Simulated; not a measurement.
# Tm2Ge2Ti2, a composed functional: a self-consistent calculation at fixed positions

Program: an electronic-structure code (development build), plane waves with its own PAW datasets. The cell is a known structure type with other elements put in, at an estimated volume. It was generated, and needn't be a real material.

## Input

Lengths are in Å, energies in eV and positions fractional. Keys for the starting density, mixing and convergence are left out.

```yaml
crystal:
  lattice:
    - [4.013548, 0.0, 0.0]
    - [0.0, 4.013548, 0.0]
    - [0.0, 0.0, 7.563194]
  atoms:
    - { symbol: Tm, position: [0.25, 0.25, 0.658] }
    - { symbol: Tm, position: [0.75, 0.75, 0.342] }
    - { symbol: Ge, position: [0.25, 0.25, 0.257] }
    - { symbol: Ge, position: [0.75, 0.75, 0.743] }
    - { symbol: Ti, position: [0.75, 0.25, 0.0] }
    - { symbol: Ti, position: [0.25, 0.75, 0.0] }
kpoints:
  mp_grid: { grid: [3, 3, 1], shift: [0, 0, 0] }
magnetization:
  spin_polarized: false
scf:
  occupations: { method: fermi_dirac }
hamiltonian:
  pseudopotentials: { kind: paw }
  xc:
    exchange: pbe
    correlation: pbe
    exx: { coeff: 0.176, omega: 0.331 }
basis:
  ecutwfc: 420
```

## Result

The hybrid ran on the mesh above. Its free energy and density were then corrected to a 5×5×3 mesh, by adding the change that a PBE run showed between the two meshes.

- Free energy: -39411.7452 eV per cell, -6568.6242 eV per atom (its zero depends on the PAW datasets)
- Valence electrons: 98
- Spin: not polarised

Electrons near each atom are the smooth valence density's integral over a sphere (radii in Å: Tm 1.40, Ge 1.40, Ti 1.40). The spheres may overlap, only waves up to 11 Å⁻¹ are summed, and the values aren't ionic charges.

| Atom | Electrons |
|---|---|
| Tm 1 | 20.84 |
| Tm 2 | 20.84 |
| Ge 3 | 13.15 |
| Ge 4 | 13.15 |
| Ti 5 | 10.84 |
| Ti 6 | 10.84 |

Long-wave Fourier components of the smooth valence density, as its integral over the cell times exp(-iG·r), in electrons:

| h k l | d, Å | Re | Im |
|---|---|---|---|
| 0 0 1 | 7.563 | -2.50 | 0.00 |
| 0 0 2 | 3.782 | -19.1 | 0.00 |
| 0 1 1 | 3.545 | 7.53 | 0.00 |
| 0 1 -1 | 3.545 | -7.53 | 0.00 |
| 1 0 1 | 3.545 | 7.53 | 0.00 |
| 1 0 -1 | 3.545 | -7.53 | 0.00 |
| 1 1 0 | 2.838 | -35.6 | 0.00 |
| 1 -1 0 | 2.838 | 35.5 | -0.01 |
| 0 1 2 | 2.752 | -25.5 | 0.00 |
| 0 1 -2 | 2.752 | 25.5 | 0.00 |
| 1 0 2 | 2.752 | -25.5 | 0.00 |
| 1 0 -2 | 2.752 | 25.5 | 0.00 |
| 1 1 1 | 2.657 | 29.7 | 0.00 |
| 1 1 -1 | 2.657 | 29.7 | 0.00 |

A later search on this cell and these settings reached a state 118 meV per atom lower, so the state above isn't the ground state.
